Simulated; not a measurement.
# N2Yb2, r2SCAN: a self-consistent calculation at fixed positions

Program: an electronic-structure code (development build), plane waves with its own PAW datasets. The cell is a known structure type with other elements put in, at an estimated volume. It was generated, and needn't be a real material.

## Input

Lengths are in Å, energies in eV and positions fractional. Keys for the starting density, mixing and convergence are left out.

```yaml
crystal:
  lattice:
    - [2.393212, 4.786424, 2.393212]
    - [2.393212, 0.0, 2.393212]
    - [-2.393212, 0.0, 2.393212]
  atoms:
    - { symbol: "N", position: [0.0, 0.5, 0.5] }
    - { symbol: "N", position: [0.5, 0.5, 0.0] }
    - { symbol: Yb, position: [0.0, 0.0, 0.0], spin: 1.0 }
    - { symbol: Yb, position: [0.5, 0.0, 0.5], spin: 1.0 }
kpoints:
  mp_grid: { grid: [4, 6, 5], shift: [0.5, 0.5, 0.5] }
magnetization:
  spin_polarized: true
scf:
  occupations: { method: methfessel_paxton, width: 0.0233 }
hamiltonian:
  pseudopotentials: { kind: paw }
  xc: r2scan
basis:
  ecutwfc: 500
```

## Result

- Free energy: -28387.5653 eV per cell, -7096.8913 eV per atom (its zero depends on the PAW datasets)
- Energy extrapolated to zero smearing: -28387.5652 eV per cell
- Valence electrons: 58
- k-points at the start of the run: 60 (the crystal's symmetry wasn't imposed)
- Spin: collinear
- Total spin moment of the cell: about 1.9 μB

Electrons near each atom are the smooth valence density's integral over a sphere (radii in Å: N 1.02, Yb 1.40). The spheres may overlap, only waves up to 11 Å⁻¹ are summed, and the values aren't ionic charges. The spin moments are the program's own, from other spheres that don't overlap.

| Atom | Electrons | Spin moment, μB |
|---|---|---|
| N 1 | 4.89 | 0.07 |
| N 2 | 4.89 | 0.07 |
| Yb 3 | 22.15 | 0.85 |
| Yb 4 | 22.15 | 0.85 |

Long-wave Fourier components of the smooth valence density, as its integral over the cell times exp(-iG·r), in electrons:

| h k l | d, Å | Re | Im |
|---|---|---|---|
| 0 1 0 | 2.763 | 24.5 | 0.00 |
| 1 0 1 | 2.763 | 24.4 | 0.00 |
| 1 0 -1 | 2.763 | 24.4 | 0.00 |
| 2 1 0 | 2.763 | 24.5 | 0.00 |
| 1 1 1 | 2.393 | 33.5 | 0.00 |
| 1 1 -1 | 2.393 | 33.5 | 0.00 |
| 2 0 0 | 2.393 | 33.5 | 0.00 |
| 0 0 2 | 1.692 | 21.9 | 0.00 |
| 1 -1 1 | 1.692 | 21.8 | 0.00 |
| 1 -1 -1 | 1.692 | 21.8 | 0.00 |
| 2 2 0 | 1.692 | 21.8 | 0.00 |
| 3 1 1 | 1.692 | 21.8 | 0.00 |
| 3 1 -1 | 1.692 | 21.8 | 0.00 |
| 1 0 2 | 1.595 | 0.04 | 0.00 |

This state isn't known to be the ground state.
